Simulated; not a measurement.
# Sr2Cd2B2Se8, PBE: a self-consistent calculation at fixed positions

Program: an electronic-structure code (development build), plane waves with its own PAW datasets. The cell is a known structure type with other elements put in, at an estimated volume. It was generated, and needn't be a real material.

## Input

Lengths are in Å, energies in eV and positions fractional. Keys for the starting density, mixing and convergence are left out.

```yaml
crystal:
  lattice:
    - [-10.596033, 0.0, 0.0]
    - [0.0, -5.232578, 3.282193]
    - [0.0, 5.232578, 3.282193]
  atoms:
    - { symbol: Sr, position: [0.0, 0.0, 0.0] }
    - { symbol: Sr, position: [0.5, 0.0, 0.0] }
    - { symbol: Cd, position: [0.25, 0.61211, 0.27383] }
    - { symbol: Cd, position: [0.75, 0.27383, 0.61211] }
    - { symbol: B, position: [0.25, 0.2701, 0.7057] }
    - { symbol: B, position: [0.75, 0.7057, 0.2701] }
    - { symbol: Se, position: [0.5834, 0.9133, 0.4641] }
    - { symbol: Se, position: [0.4166, 0.4641, 0.9133] }
    - { symbol: Se, position: [0.9166, 0.9133, 0.4641] }
    - { symbol: Se, position: [0.0834, 0.4641, 0.9133] }
    - { symbol: Se, position: [0.25, 0.9147, 0.7091] }
    - { symbol: Se, position: [0.75, 0.7091, 0.9147] }
    - { symbol: Se, position: [0.25, 0.1958, 0.3282] }
    - { symbol: Se, position: [0.75, 0.3282, 0.1958] }
kpoints:
  mp_grid: { grid: [2, 3, 3], shift: [0.0, 0.5, 0.5] }
magnetization:
  spin_polarized: false
scf:
  occupations: { method: fermi_dirac }
  lower_state_search: "off"
hamiltonian:
  pseudopotentials: { kind: paw }
  xc: pbe
basis:
  ecutwfc: 420
```

## Result

- Free energy: -67671.0415 eV per cell, -4833.6458 eV per atom (its zero depends on the PAW datasets)
- Energy extrapolated to zero smearing: -67670.8791 eV per cell
- Valence electrons: 194
- k-points at the start of the run: 8
- Spin: not polarised

Electrons near each atom are the smooth valence density's integral over a sphere (radii in Å: Sr 1.40, Cd 1.40, B 1.15, Se 1.40). The spheres may overlap, only waves up to 11 Å⁻¹ are summed, and the values aren't ionic charges.

| Atom | Electrons |
|---|---|
| Sr 1 | 8.02 |
| Sr 2 | 8.02 |
| Cd 3 | 18.77 |
| Cd 4 | 18.77 |
| B 5 | 2.57 |
| B 6 | 2.57 |
| Se 7 | 14.99 |
| Se 8 | 14.99 |
| Se 9 | 14.99 |
| Se 10 | 14.99 |
| Se 11 | 15.07 |
| Se 12 | 15.07 |
| Se 13 | 15.01 |
| Se 14 | 15.01 |

Long-wave Fourier components of the smooth valence density, as its integral over the cell times exp(-iG·r), in electrons:

| h k l | d, Å | Re | Im |
|---|---|---|---|
| 0 0 1 | 5.561 | 1.45 | -2.58 |
| 0 1 0 | 5.561 | 1.45 | -2.58 |
| 2 0 0 | 5.298 | -52.3 | 0.00 |
| 0 1 -1 | 5.233 | -34.0 | 0.00 |
| 1 0 1 | 4.924 | -6.25 | -8.84 |
| 1 0 -1 | 4.924 | 6.25 | -8.84 |
| 1 1 0 | 4.924 | 6.25 | 8.84 |
| 1 -1 0 | 4.924 | -6.25 | 8.84 |
| 1 1 -1 | 4.692 | -24.1 | 0.00 |
| 1 -1 1 | 4.692 | 24.1 | 0.00 |
| 2 0 1 | 3.836 | 19.2 | 13.3 |
| 2 0 -1 | 3.836 | 19.2 | -13.3 |
| 2 1 0 | 3.836 | 19.2 | 13.3 |
| 2 -1 0 | 3.836 | 19.2 | -13.3 |

This state isn't known to be the ground state.
